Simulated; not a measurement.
# Mn2Ti2O6, PBE +U: a self-consistent calculation at fixed positions

Program: an electronic-structure code (development build), plane waves with its own PAW datasets. The cell matches entry 9005866 of the Crystallography Open Database, at 1.034 times its volume per atom.

## Input

Lengths are in Å, energies in eV and positions fractional. Keys for the starting density, mixing and convergence are left out.

```yaml
crystal:
  lattice:
    - [2.63177587, 1.51945239, 4.61804108]
    - [-2.63177587, 1.51945239, 4.61804108]
    - [0.0, -3.03891488, 4.61804108]
  atoms:
    - { symbol: Mn, position: [0.27616, 0.27616, 0.27616], spin: 4.5 }
    - { symbol: Mn, position: [0.77616, 0.77616, 0.77616], spin: -4.5 }
    - { symbol: Ti, position: [0.0, 0.0, 0.0], spin: 1.0 }
    - { symbol: Ti, position: [0.5, 0.5, 0.5], spin: -1.0 }
    - { symbol: O, position: [0.1235, 0.346, 0.7207] }
    - { symbol: O, position: [0.7207, 0.1235, 0.346] }
    - { symbol: O, position: [0.346, 0.7207, 0.1235] }
    - { symbol: O, position: [0.2207, 0.846, 0.6235] }
    - { symbol: O, position: [0.846, 0.6235, 0.2207] }
    - { symbol: O, position: [0.6235, 0.2207, 0.846] }
kpoints:
  mp_grid: { grid: [4, 4, 4], shift: [0.5, 0.5, 0.5] }
magnetization:
  spin_polarized: true
scf:
  occupations: { method: fermi_dirac, width: 0.0407 }
  lower_state_search: "off"
hamiltonian:
  pseudopotentials: { kind: paw }
  xc: pbe
  hubbard:
    projectors: all-electron-ortho-atomic
    sites:
      - { species: Mn, l: d, u_eff: 5.11 }
      - { species: Ti, l: d, u_eff: 1.22 }
basis:
  ecutwfc: 420
```

## Result

- Free energy: -16206.5679 eV per cell, -1620.6568 eV per atom (its zero depends on the PAW datasets)
- Energy extrapolated to zero smearing: -16206.5679 eV per cell
- Valence electrons: 90
- k-points at the start of the run: 12
- Spin: collinear
- Total spin moment of the cell: about 0.0 μB

Electrons near each atom are the smooth valence density's integral over a sphere (radii in Å: Mn 1.40, Ti 1.40, O 0.95). The spheres may overlap, only waves up to 11 Å⁻¹ are summed, and the values aren't ionic charges. The spin moments are the program's own, from other spheres that don't overlap.

| Atom | Electrons | Spin moment, μB |
|---|---|---|
| Mn 1 | 14.06 | 4.21 |
| Mn 2 | 14.06 | -4.21 |
| Ti 3 | 11.80 | -0.03 |
| Ti 4 | 11.80 | 0.03 |
| O 5 | 5.74 | 0.01 |
| O 6 | 5.74 | 0.01 |
| O 7 | 5.74 | 0.01 |
| O 8 | 5.74 | -0.01 |
| O 9 | 5.74 | -0.01 |
| O 10 | 5.74 | -0.01 |

Long-wave Fourier components of the smooth valence density, as its integral over the cell times exp(-iG·r), in electrons:

| h k l | d, Å | Re | Im |
|---|---|---|---|
| 1 1 0 | 3.808 | -0.20 | 9.81 |
| 0 1 1 | 3.808 | -0.20 | 9.81 |
| 1 0 1 | 3.808 | -0.20 | 9.81 |
| 1 2 1 | 2.758 | 24.4 | -13.5 |
| 2 1 1 | 2.758 | 24.4 | -13.5 |
| 1 1 2 | 2.758 | 24.4 | -13.5 |
| 0 1 -1 | 2.632 | 20.7 | 0.00 |
| 1 0 -1 | 2.632 | 20.7 | 0.00 |
| 1 -1 0 | 2.632 | 20.7 | 0.00 |
| 2 2 2 | 2.309 | -14.1 | -0.45 |
| 0 1 2 | 2.287 | 15.1 | 6.03 |
| 1 0 2 | 2.287 | -15.1 | -6.03 |
| 1 2 0 | 2.287 | 15.1 | 6.03 |
| 2 1 0 | 2.287 | -15.1 | -6.03 |

This state isn't known to be the ground state.
